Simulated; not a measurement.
# I2Zn2O8H2, PBE: a self-consistent calculation at fixed positions

Program: an electronic-structure code (development build), plane waves with its own PAW datasets. The cell is strained, with displaced atoms. It was generated, and needn't be a real material.

## Input

Lengths are in Å, energies in eV and positions fractional. Keys for the starting density, mixing and convergence are left out.

```yaml
crystal:
  lattice:
    - [4.724815, 0.011269, -0.004322]
    - [2.348866, -5.643445, 0.02576]
    - [0.007973, 0.03146, -6.363794]
  atoms:
    - { symbol: I, position: [0.774713, 0.39062, 0.645658] }
    - { symbol: I, position: [0.157376, 0.605014, 0.137882] }
    - { symbol: Zn, position: [0.46444, 0.0019, 0.892089] }
    - { symbol: Zn, position: [0.468826, 0.993774, 0.400362] }
    - { symbol: O, position: [0.704074, 0.113412, 0.645125] }
    - { symbol: O, position: [0.81457, 0.892155, 0.146099] }
    - { symbol: O, position: [0.047316, 0.308272, 0.433324] }
    - { symbol: O, position: [0.358271, 0.683574, 0.927521] }
    - { symbol: O, position: [0.577187, 0.309033, 0.433155] }
    - { symbol: O, position: [0.8898, 0.682544, 0.923428] }
    - { symbol: O, position: [0.207827, 0.175242, 0.143753] }
    - { symbol: O, position: [0.389189, 0.819285, 0.650863] }
    - { symbol: H, position: [0.037973, 0.334333, 0.142] }
    - { symbol: H, position: [0.369654, 0.674941, 0.641492] }
kpoints:
  mp_grid: { grid: [4, 3, 3], shift: [0.0, 0.5, 0.0] }
magnetization:
  spin_polarized: false
scf:
  occupations: { method: fermi_dirac }
  lower_state_search: "off"
hamiltonian:
  pseudopotentials: { kind: paw }
  xc: pbe
basis:
  ecutwfc: 420
```

## Result

- Free energy: -26211.3170 eV per cell, -1872.2369 eV per atom (its zero depends on the PAW datasets)
- Energy extrapolated to zero smearing: -26211.2489 eV per cell
- Valence electrons: 108
- k-points at the start of the run: 19
- Spin: not polarised

Electrons near each atom are the smooth valence density's integral over a sphere (radii in Å: I 1.40, Zn 1.40, O 0.95, H 0.66). The spheres may overlap, only waves up to 11 Å⁻¹ are summed, and the values aren't ionic charges.

| Atom | Electrons |
|---|---|
| I 1 | 16.16 |
| I 2 | 16.10 |
| Zn 3 | 11.35 |
| Zn 4 | 11.29 |
| O 5 | 5.73 |
| O 6 | 5.69 |
| O 7 | 5.78 |
| O 8 | 5.77 |
| O 9 | 5.76 |
| O 10 | 5.77 |
| O 11 | 5.79 |
| O 12 | 5.89 |
| H 13 | 1.03 |
| H 14 | 1.21 |

Long-wave Fourier components of the smooth valence density, as its integral over the cell times exp(-iG·r), in electrons:

| h k l | d, Å | Re | Im |
|---|---|---|---|
| 0 0 1 | 6.364 | 0.18 | 1.50 |
| 0 1 0 | 5.649 | 3.17 | -0.27 |
| 1 0 0 | 4.366 | -10.9 | -1.26 |
| 1 1 0 | 4.352 | -12.2 | -1.89 |
| 0 1 -1 | 4.245 | -1.75 | 24.7 |
| 0 1 1 | 4.204 | -0.19 | 24.0 |
| 1 0 1 | 3.610 | -7.13 | -26.4 |
| 1 1 -1 | 3.595 | -25.5 | 4.92 |
| 1 0 -1 | 3.591 | 25.5 | -4.50 |
| 1 1 1 | 3.589 | 8.25 | 25.9 |
| 0 0 2 | 3.182 | 6.62 | -8.14 |
| 1 -1 0 | 2.952 | -34.0 | -0.41 |
| 1 2 0 | 2.938 | -32.7 | -1.90 |
| 0 2 0 | 2.824 | 4.21 | -0.26 |

This state isn't known to be the ground state.
